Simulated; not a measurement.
# Au2Rb2Tl2, a composed functional: a self-consistent calculation at fixed positions

Program: an electronic-structure code (development build), plane waves with its own PAW datasets. The cell is a known structure type with other elements put in, at an estimated volume. It was generated, and needn't be a real material.

## Input

Lengths are in Å, energies in eV and positions fractional. Keys for the starting density, mixing and convergence are left out.

```yaml
crystal:
  lattice:
    - [4.849208, 0.0, 0.0]
    - [0.0, 4.849208, 0.0]
    - [0.0, 0.0, 8.672407]
  atoms:
    - { symbol: Au, position: [0.0, 0.5, 0.178] }
    - { symbol: Au, position: [0.5, 0.0, 0.822] }
    - { symbol: Rb, position: [0.0, 0.5, 0.646] }
    - { symbol: Rb, position: [0.5, 0.0, 0.354] }
    - { symbol: Tl, position: [0.0, 0.0, 0.0] }
    - { symbol: Tl, position: [0.5, 0.5, 0.0] }
kpoints:
  mp_grid: { grid: [3, 3, 1], shift: [0, 0, 0] }
magnetization:
  spin_polarized: false
scf:
  occupations: { method: fermi_dirac }
hamiltonian:
  pseudopotentials: { kind: paw }
  xc:
    exchange: pbe
    correlation: pbe
    exx: { coeff: 0.21, omega: 0.258 }
basis:
  ecutwfc: 420
```

## Result

The hybrid ran on the mesh above. Its free energy and density were then corrected to a 4×4×2 mesh, by adding the change that a PBE run showed between the two meshes.

- Free energy: -55737.2634 eV per cell, -9289.5439 eV per atom (its zero depends on the PAW datasets)
- Valence electrons: 82
- k-points at the start of the run: 3
- Spin: not polarised

Electrons near each atom are the smooth valence density's integral over a sphere (radii in Å: Au 1.40, Rb 1.40, Tl 1.40). The spheres may overlap, only waves up to 11 Å⁻¹ are summed, and the values aren't ionic charges.

| Atom | Electrons |
|---|---|
| Au 1 | 17.85 |
| Au 2 | 17.85 |
| Rb 3 | 7.45 |
| Rb 4 | 7.45 |
| Tl 5 | 11.32 |
| Tl 6 | 11.32 |

Long-wave Fourier components of the smooth valence density, as its integral over the cell times exp(-iG·r), in electrons:

| h k l | d, Å | Re | Im |
|---|---|---|---|
| 0 0 1 | 8.672 | 29.9 | 0.00 |
| 0 0 2 | 4.336 | -3.28 | 0.00 |
| 0 1 1 | 4.232 | 0.00 | 17.5 |
| 0 1 -1 | 4.232 | 0.00 | -17.5 |
| 1 0 1 | 4.232 | 0.00 | -17.5 |
| 1 0 -1 | 4.232 | 0.00 | 17.5 |
| 1 1 0 | 3.429 | -20.1 | 0.00 |
| 1 -1 0 | 3.429 | -20.1 | 0.00 |
| 0 1 2 | 3.232 | 0.00 | 28.4 |
| 0 1 -2 | 3.232 | 0.00 | -28.4 |
| 1 0 2 | 3.232 | 0.00 | -28.4 |
| 1 0 -2 | 3.232 | 0.00 | 28.4 |
| 1 1 1 | 3.189 | 9.46 | 0.00 |
| 1 1 -1 | 3.189 | 9.46 | 0.00 |

This state isn't known to be the ground state.
